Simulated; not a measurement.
# Si2Fe2Ni2, a composed functional: a self-consistent calculation at fixed positions

Program: an electronic-structure code (development build), plane waves with its own PAW datasets. The cell is a known structure type with other elements put in, then strained and with its atoms displaced. It was generated, and needn't be a real material.

## Input

Lengths are in Å, energies in eV and positions fractional. Keys for the starting density, mixing and convergence are left out.

```yaml
crystal:
  lattice:
    - [3.636674, -0.004723, -0.031896]
    - [-0.004723, 3.678697, -0.031865]
    - [-0.053612, -0.05356, 6.163319]
  atoms:
    - { symbol: Si, position: [0.229344, 0.257796, 0.139566] }
    - { symbol: Si, position: [0.74732, 0.774431, 0.828066] }
    - { symbol: Fe, position: [0.257953, 0.294539, 0.680343] }
    - { symbol: Fe, position: [0.726403, 0.761158, 0.318025] }
    - { symbol: Ni, position: [0.780555, 0.229196, 0.009456] }
    - { symbol: Ni, position: [0.2535, 0.725961, 0.99035] }
kpoints:
  mp_grid: { grid: [5, 5, 3], shift: [0.0, 0.0, 0.5] }
magnetization:
  spin_polarized: false
scf:
  occupations: { method: fermi_dirac, width: 0.1324 }
  lower_state_search: "off"
hamiltonian:
  pseudopotentials: { kind: paw }
  xc:
    exchange: { pbe: { weight: 1.0, kappa: 0.571, mu: 0.2663 } }
    correlation: pbe
basis:
  ecutwfc: 420
```

## Result

- Free energy: -21964.6250 eV per cell, -3660.7708 eV per atom (its zero depends on the PAW datasets)
- Energy extrapolated to zero smearing: -21964.3066 eV per cell
- Valence electrons: 76
- k-points at the start of the run: 38
- Spin: not polarised

Electrons near each atom are the smooth valence density's integral over a sphere (radii in Å: Si 1.40, Fe 1.40, Ni 1.38). The spheres may overlap, only waves up to 11 Å⁻¹ are summed, and the values aren't ionic charges.

| Atom | Electrons |
|---|---|
| Si 1 | 5.27 |
| Si 2 | 4.40 |
| Fe 3 | 15.29 |
| Fe 4 | 15.21 |
| Ni 5 | 18.99 |
| Ni 6 | 18.94 |

Long-wave Fourier components of the smooth valence density, as its integral over the cell times exp(-iG·r), in electrons:

| h k l | d, Å | Re | Im |
|---|---|---|---|
| 0 0 1 | 6.162 | 24.4 | 0.29 |
| 0 1 0 | 3.678 | -2.75 | 0.39 |
| 1 0 0 | 3.636 | 0.22 | -0.39 |
| 0 1 -1 | 3.183 | -16.4 | 3.39 |
| 1 0 -1 | 3.156 | -17.4 | -1.03 |
| 0 1 1 | 3.135 | 18.0 | -4.07 |
| 1 0 1 | 3.108 | 24.2 | 0.41 |
| 0 0 2 | 3.081 | 11.5 | -0.32 |
| 1 -1 0 | 2.590 | -2.91 | 11.1 |
| 1 1 0 | 2.582 | 3.72 | 3.45 |
| 1 1 -1 | 2.403 | 35.1 | -0.66 |
| 1 -1 -1 | 2.388 | -30.5 | 4.27 |
| 1 -1 1 | 2.387 | -30.5 | 4.18 |
| 0 1 -2 | 2.382 | 19.2 | -2.88 |

This state isn't known to be the ground state.
